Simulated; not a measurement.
# HgSr, HSE06: a self-consistent calculation at fixed positions

Program: an electronic-structure code (development build), plane waves with its own PAW datasets. The cell is a crystal's, with a point defect. It was generated, and needn't be a real material.

## Input

Lengths are in Å, energies in eV and positions fractional. Keys for the starting density, mixing and convergence are left out.

```yaml
crystal:
  lattice:
    - [4.931355, -0.11795, -0.001138]
    - [-2.567826, 4.515647, -0.025109]
    - [-0.000893, -0.023274, 3.852119]
  atoms:
    - { symbol: Hg, position: [0.667724, 0.329233, 0.521351] }
    - { symbol: Sr, position: [0.995754, 0.001678, 0.993133] }
kpoints:
  mp_grid: { grid: [3, 3, 3], shift: [0, 0, 0] }
magnetization:
  spin_polarized: false
scf:
  occupations: { method: fermi_dirac, width: 0.0378 }
hamiltonian:
  pseudopotentials: { kind: paw }
  xc: hse06
basis:
  ecutwfc: 420
```

## Result

The hybrid ran on the mesh above. Its free energy and density were then corrected to a 4×4×5 mesh, by adding the change that a PBE run showed between the two meshes.

- Free energy: -17363.9510 eV per cell, -8681.9755 eV per atom (its zero depends on the PAW datasets)
- Valence electrons: 30
- k-points at the start of the run: 14
- Spin: not polarised

Electrons near each atom are the smooth valence density's integral over a sphere (radii in Å: Hg 1.40, Sr 1.40). The spheres may overlap, only waves up to 11 Å⁻¹ are summed, and the values aren't ionic charges.

| Atom | Electrons |
|---|---|
| Hg 1 | 18.56 |
| Sr 2 | 7.96 |

Long-wave Fourier components of the smooth valence density, as its integral over the cell times exp(-iG·r), in electrons:

| h k l | d, Å | Re | Im |
|---|---|---|---|
| 0 1 0 | 4.453 | -1.12 | -14.1 |
| 1 -1 0 | 4.399 | -1.94 | -13.2 |
| 1 0 0 | 4.228 | -1.46 | 13.7 |
| 0 0 1 | 3.852 | -8.97 | 2.25 |
| 0 1 -1 | 2.930 | 8.80 | 11.2 |
| 1 -1 1 | 2.905 | 12.2 | 9.67 |
| 0 1 1 | 2.896 | 11.6 | 9.88 |
| 1 -1 -1 | 2.891 | 9.35 | 11.0 |
| 1 0 -1 | 2.857 | 11.6 | -9.54 |
| 1 0 1 | 2.838 | 8.75 | -10.7 |
| 1 -2 0 | 2.597 | 14.7 | -0.46 |
| 1 1 0 | 2.492 | 14.1 | 0.27 |
| 2 -1 0 | 2.464 | 13.8 | -0.17 |
| 0 2 0 | 2.226 | -1.99 | 7.49 |

This state isn't known to be the ground state.
